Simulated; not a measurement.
# Zn5Ho, r2SCAN: a self-consistent calculation at fixed positions

Program: an electronic-structure code (development build), plane waves with its own PAW datasets. The cell is a known structure type with other elements put in, then strained and with its atoms displaced. It was generated, and needn't be a real material.

## Input

Lengths are in Å, energies in eV and positions fractional. Keys for the starting density, mixing and convergence are left out.

```yaml
crystal:
  lattice:
    - [5.340564, -0.000546, -0.000189]
    - [-2.670755, 4.625161, 0.000843]
    - [-0.000158, 0.000725, 4.478065]
  atoms:
    - { symbol: Zn, position: [0.299106, 0.67071, 0.971858] }
    - { symbol: Zn, position: [0.665702, 0.307941, 0.018212] }
    - { symbol: Zn, position: [0.480452, 0.977757, 0.491888] }
    - { symbol: Zn, position: [0.507374, 0.47718, 0.49655] }
    - { symbol: Zn, position: [0.018286, 0.544172, 0.495978] }
    - { symbol: Ho, position: [0.994862, 0.981973, 0.034783] }
kpoints:
  mp_grid: { grid: [4, 4, 4], shift: [0.0, 0.0, 0.5] }
magnetization:
  spin_polarized: false
scf:
  occupations: { method: methfessel_paxton, width: 0.0138 }
  lower_state_search: standard
hamiltonian:
  pseudopotentials: { kind: paw }
  xc: r2scan
basis:
  ecutwfc: 500
```

## Result

- Free energy: -27957.2789 eV per cell, -4659.5465 eV per atom (its zero depends on the PAW datasets)
- Energy extrapolated to zero smearing: -27957.2787 eV per cell
- Valence electrons: 81
- k-points at the start of the run: 32
- Spin: not polarised

Electrons near each atom are the smooth valence density's integral over a sphere (radii in Å: Zn 1.40, Ho 1.40). The spheres may overlap, only waves up to 11 Å⁻¹ are summed, and the values aren't ionic charges.

| Atom | Electrons |
|---|---|
| Zn 1 | 11.33 |
| Zn 2 | 11.27 |
| Zn 3 | 11.37 |
| Zn 4 | 11.27 |
| Zn 5 | 11.37 |
| Ho 6 | 18.85 |

Long-wave Fourier components of the smooth valence density, as its integral over the cell times exp(-iG·r), in electrons:

| h k l | d, Å | Re | Im |
|---|---|---|---|
| 1 -1 0 | 4.625 | -6.71 | -5.38 |
| 0 1 0 | 4.625 | -1.41 | 4.11 |
| 1 0 0 | 4.625 | -1.43 | -2.31 |
| 0 0 1 | 4.478 | 6.02 | -4.00 |
| 1 -1 -1 | 3.218 | 13.3 | 4.28 |
| 0 1 1 | 3.218 | 13.1 | -4.86 |
| 1 0 1 | 3.217 | 17.9 | -1.20 |
| 1 -1 1 | 3.217 | 8.87 | -1.77 |
| 1 0 -1 | 3.217 | 13.1 | 4.03 |
| 0 1 -1 | 3.217 | 16.8 | 2.09 |
| 1 -2 0 | 2.670 | 19.1 | 4.43 |
| 2 -1 0 | 2.670 | 19.5 | 4.02 |
| 1 1 0 | 2.670 | 20.7 | 6.34 |
| 2 -2 0 | 2.313 | 29.6 | -2.56 |

This state isn't known to be the ground state.
